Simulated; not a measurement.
# Ga6Tl2H6, r2SCAN: a self-consistent calculation at fixed positions

Program: an electronic-structure code (development build), plane waves with its own PAW datasets. The cell is a known structure type with other elements put in, at an estimated volume, with no exact symmetry. It was generated, and needn't be a real material.

## Input

Lengths are in Å, energies in eV and positions fractional. Keys for the starting density, mixing and convergence are left out.

```yaml
crystal:
  lattice:
    - [-0.04178591, 4.78599162, 4.83423808]
    - [4.74883804, 0.0120233, 4.78042887]
    - [4.75428214, 4.73762651, 0.0065792]
  atoms:
    - { symbol: Ga, position: [0.865166, 0.130449, 0.142745] }
    - { symbol: Ga, position: [0.17284, 0.876091, 0.110498] }
    - { symbol: Ga, position: [0.147774, 0.857388, 0.863735] }
    - { symbol: Ga, position: [0.849309, 0.139093, 0.867737] }
    - { symbol: Ga, position: [0.149376, 0.165149, 0.858156] }
    - { symbol: Ga, position: [0.879807, 0.874741, 0.141269] }
    - { symbol: Tl, position: [0.251561, 0.236445, 0.261633] }
    - { symbol: Tl, position: [0.758084, 0.76387, 0.710798] }
    - { symbol: H, position: [0.742793, 0.251085, 0.260089] }
    - { symbol: H, position: [0.275813, 0.715498, 0.266361] }
    - { symbol: H, position: [0.266537, 0.746015, 0.721989] }
    - { symbol: H, position: [0.761945, 0.263559, 0.715007] }
    - { symbol: H, position: [0.270402, 0.266387, 0.73693] }
    - { symbol: H, position: [0.726865, 0.739792, 0.267565] }
kpoints:
  mp_grid: { grid: [3, 4, 4], shift: [0.5, 0.0, 0.0] }
magnetization:
  spin_polarized: false
scf:
  occupations: { method: fermi_dirac }
  lower_state_search: "off"
hamiltonian:
  pseudopotentials: { kind: paw }
  xc: r2scan
basis:
  ecutwfc: 500
```

## Result

- Free energy: -45710.0032 eV per cell, -3265.0002 eV per atom (its zero depends on the PAW datasets)
- Energy extrapolated to zero smearing: -45710.0031 eV per cell
- Valence electrons: 110
- k-points at the start of the run: 26
- Spin: not polarised

Electrons near each atom are the smooth valence density's integral over a sphere (radii in Å: Ga 1.40, Tl 1.40, H 0.66). The spheres may overlap, only waves up to 11 Å⁻¹ are summed, and the values aren't ionic charges.

| Atom | Electrons |
|---|---|
| Ga 1 | 16.12 |
| Ga 2 | 15.49 |
| Ga 3 | 15.14 |
| Ga 4 | 15.07 |
| Ga 5 | 14.84 |
| Ga 6 | 16.19 |
| Tl 7 | 11.14 |
| Tl 8 | 11.13 |
| H 9 | 1.05 |
| H 10 | 0.89 |
| H 11 | 0.94 |
| H 12 | 1.01 |
| H 13 | 1.16 |
| H 14 | 0.78 |

Long-wave Fourier components of the smooth valence density, as its integral over the cell times exp(-iG·r), in electrons:

| h k l | d, Å | Re | Im |
|---|---|---|---|
| 1 0 0 | 5.572 | 41.7 | -2.83 |
| 1 1 1 | 5.507 | 43.6 | -4.10 |
| 0 0 1 | 5.497 | 41.7 | 0.54 |
| 0 1 0 | 5.489 | 45.8 | -1.93 |
| 1 1 0 | 4.804 | 22.3 | -1.23 |
| 0 1 1 | 4.772 | 23.0 | -3.93 |
| 1 0 1 | 4.755 | 22.2 | -4.25 |
| 1 0 -1 | 3.402 | 25.5 | -4.19 |
| 2 1 1 | 3.401 | 23.4 | 1.12 |
| 1 -1 0 | 3.381 | 24.9 | 0.96 |
| 1 2 1 | 3.369 | 26.7 | 0.41 |
| 0 1 -1 | 3.358 | 28.1 | 0.38 |
| 1 1 2 | 3.356 | 26.7 | -2.22 |
| 2 1 0 | 2.912 | 1.22 | 3.16 |

This state isn't known to be the ground state.
